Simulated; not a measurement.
# Au2Yb2Sb2, PBE: a self-consistent calculation at fixed positions

Program: an electronic-structure code (development build), plane waves with its own PAW datasets. The cell is a slab in vacuum. It was generated, and needn't be a real material.

## Input

Lengths are in Å, energies in eV and positions fractional. Keys for the starting density, mixing and convergence are left out.

```yaml
crystal:
  lattice:
    - [4.752941, 0.0, 0.0]
    - [0.035296, -7.820475, 0.0]
    - [0.0, 0.0, 12.465013]
  atoms:
    - { symbol: Au, position: [0.037734, 0.0436, 0.152689] }
    - { symbol: Au, position: [0.559625, 0.570335, 0.05206] }
    - { symbol: Yb, position: [0.627299, 0.252965, 0.299836] }
    - { symbol: Yb, position: [0.540076, 0.775525, 0.264027] }
    - { symbol: Sb, position: [0.082479, 0.460112, 0.170246] }
    - { symbol: Sb, position: [0.611565, 0.992651, 0.038762] }
kpoints:
  mp_grid: { grid: [4, 3, 1], shift: [0.5, 0.0, 0.0] }
magnetization:
  spin_polarized: false
scf:
  occupations: { method: fermi_dirac }
  lower_state_search: "off"
hamiltonian:
  pseudopotentials: { kind: paw }
  xc: pbe
basis:
  ecutwfc: 420
```

## Result

- Free energy: -66856.6796 eV per cell, -11142.7799 eV per atom (its zero depends on the PAW datasets)
- Energy extrapolated to zero smearing: -66856.5367 eV per cell
- Valence electrons: 116
- k-points at the start of the run: 6
- Spin: not polarised

Electrons near each atom are the smooth valence density's integral over a sphere (radii in Å: Au 1.40, Yb 1.40, Sb 1.40). The spheres may overlap, only waves up to 11 Å⁻¹ are summed, and the values aren't ionic charges.

| Atom | Electrons |
|---|---|
| Au 1 | 17.82 |
| Au 2 | 17.67 |
| Yb 3 | 21.93 |
| Yb 4 | 21.91 |
| Sb 5 | 12.99 |
| Sb 6 | 13.01 |

Long-wave Fourier components of the smooth valence density, as the integral over the cell of the density times exp(-iG·r), in electrons:

| h k l | d, Å | Re | Im |
|---|---|---|---|
| 0 0 1 | 12.465 | 40.0 | -82.5 |
| 0 1 0 | 7.821 | 4.59 | -0.24 |
| 0 1 1 | 6.625 | -2.21 | 4.59 |
| 0 1 -1 | 6.625 | 4.76 | 11.6 |
| 0 0 2 | 6.232 | -26.6 | -27.0 |
| 0 1 2 | 4.874 | 3.81 | 4.62 |
| 0 1 -2 | 4.874 | -8.73 | 6.76 |
| 1 0 0 | 4.753 | -31.2 | 23.0 |
| 1 0 1 | 4.441 | 11.0 | 20.6 |
| 1 0 -1 | 4.441 | -16.7 | -14.7 |
| 0 0 3 | 4.155 | 11.5 | 7.53 |
| 1 1 0 | 4.070 | 9.49 | -12.4 |
| 1 -1 0 | 4.053 | 1.32 | 22.0 |
| 0 2 0 | 3.910 | 4.74 | -5.64 |

This state isn't known to be the ground state.
